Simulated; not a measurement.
# Sn4Ni4Th4, r2SCAN: a self-consistent calculation at fixed positions

Program: an electronic-structure code (development build), plane waves with its own PAW datasets. The cell is strained, with displaced atoms. It was generated, and needn't be a real material.

## Input

Lengths are in Å, energies in eV and positions fractional. Keys for the starting density, mixing and convergence are left out.

```yaml
crystal:
  lattice:
    - [-3.325351, -0.048592, 3.244564]
    - [3.255927, -6.640675, 3.272324]
    - [3.401344, 6.688907, 3.223372]
  atoms:
    - { symbol: Sn, position: [0.01923, 0.026956, 0.989098] }
    - { symbol: Sn, position: [0.00874, 0.486484, 0.475816] }
    - { symbol: Sn, position: [0.504417, 0.023504, 0.496816] }
    - { symbol: Sn, position: [0.45035, 0.499384, 0.005324] }
    - { symbol: Ni, position: [0.991799, 0.12782, 0.364613] }
    - { symbol: Ni, position: [0.97172, 0.610987, 0.861754] }
    - { symbol: Ni, position: [0.531537, 0.129304, 0.867191] }
    - { symbol: Ni, position: [0.538327, 0.607746, 0.412462] }
    - { symbol: Th, position: [0.034308, 0.255413, 0.760479] }
    - { symbol: Th, position: [0.046919, 0.73076, 0.258776] }
    - { symbol: Th, position: [0.561992, 0.270408, 0.24594] }
    - { symbol: Th, position: [0.493255, 0.729231, 0.738175] }
kpoints:
  mp_grid: { grid: [4, 3, 3], shift: [0.5, 0.0, 0.0] }
magnetization:
  spin_polarized: false
scf:
  occupations: { method: gaussian, width: 0.015 }
  lower_state_search: "off"
hamiltonian:
  pseudopotentials: { kind: paw }
  xc: r2scan
basis:
  ecutwfc: 500
```

## Result

- Free energy: -100519.9861 eV per cell, -8376.6655 eV per atom (its zero depends on the PAW datasets)
- Energy extrapolated to zero smearing: -100519.9861 eV per cell
- Valence electrons: 176
- k-points at the start of the run: 18
- Spin: not polarised

Electrons near each atom are the smooth valence density's integral over a sphere (radii in Å: Sn 1.40, Ni 1.38, Th 1.40). The spheres may overlap, only waves up to 11 Å⁻¹ are summed, and the values aren't ionic charges.

| Atom | Electrons |
|---|---|
| Sn 1 | 12.37 |
| Sn 2 | 12.57 |
| Sn 3 | 12.34 |
| Sn 4 | 12.50 |
| Ni 5 | 17.72 |
| Ni 6 | 17.72 |
| Ni 7 | 17.78 |
| Ni 8 | 18.05 |
| Th 9 | 8.61 |
| Th 10 | 8.51 |
| Th 11 | 8.69 |
| Th 12 | 8.59 |

Long-wave Fourier components of the smooth valence density, as its integral over the cell times exp(-iG·r), in electrons:

| h k l | d, Å | Re | Im |
|---|---|---|---|
| 0 0 1 | 7.661 | -3.59 | 2.21 |
| 0 1 0 | 7.590 | -7.11 | -8.30 |
| 0 1 -1 | 6.663 | 5.61 | -3.95 |
| 0 1 1 | 4.649 | -0.04 | -2.97 |
| 1 0 0 | 4.644 | 0.97 | 4.47 |
| 1 0 -1 | 4.029 | 2.95 | 0.05 |
| 0 1 -2 | 4.024 | -8.30 | 3.12 |
| 0 2 -1 | 3.993 | -6.20 | 2.52 |
| 1 -1 0 | 3.976 | -1.07 | 1.85 |
| 1 1 0 | 3.947 | 1.89 | -0.95 |
| 1 0 1 | 3.916 | 3.31 | -7.66 |
| 1 1 -1 | 3.847 | 16.2 | 60.8 |
| 0 0 2 | 3.831 | 17.0 | 62.7 |
| 0 2 0 | 3.795 | 20.5 | -65.1 |

This state isn't known to be the ground state.
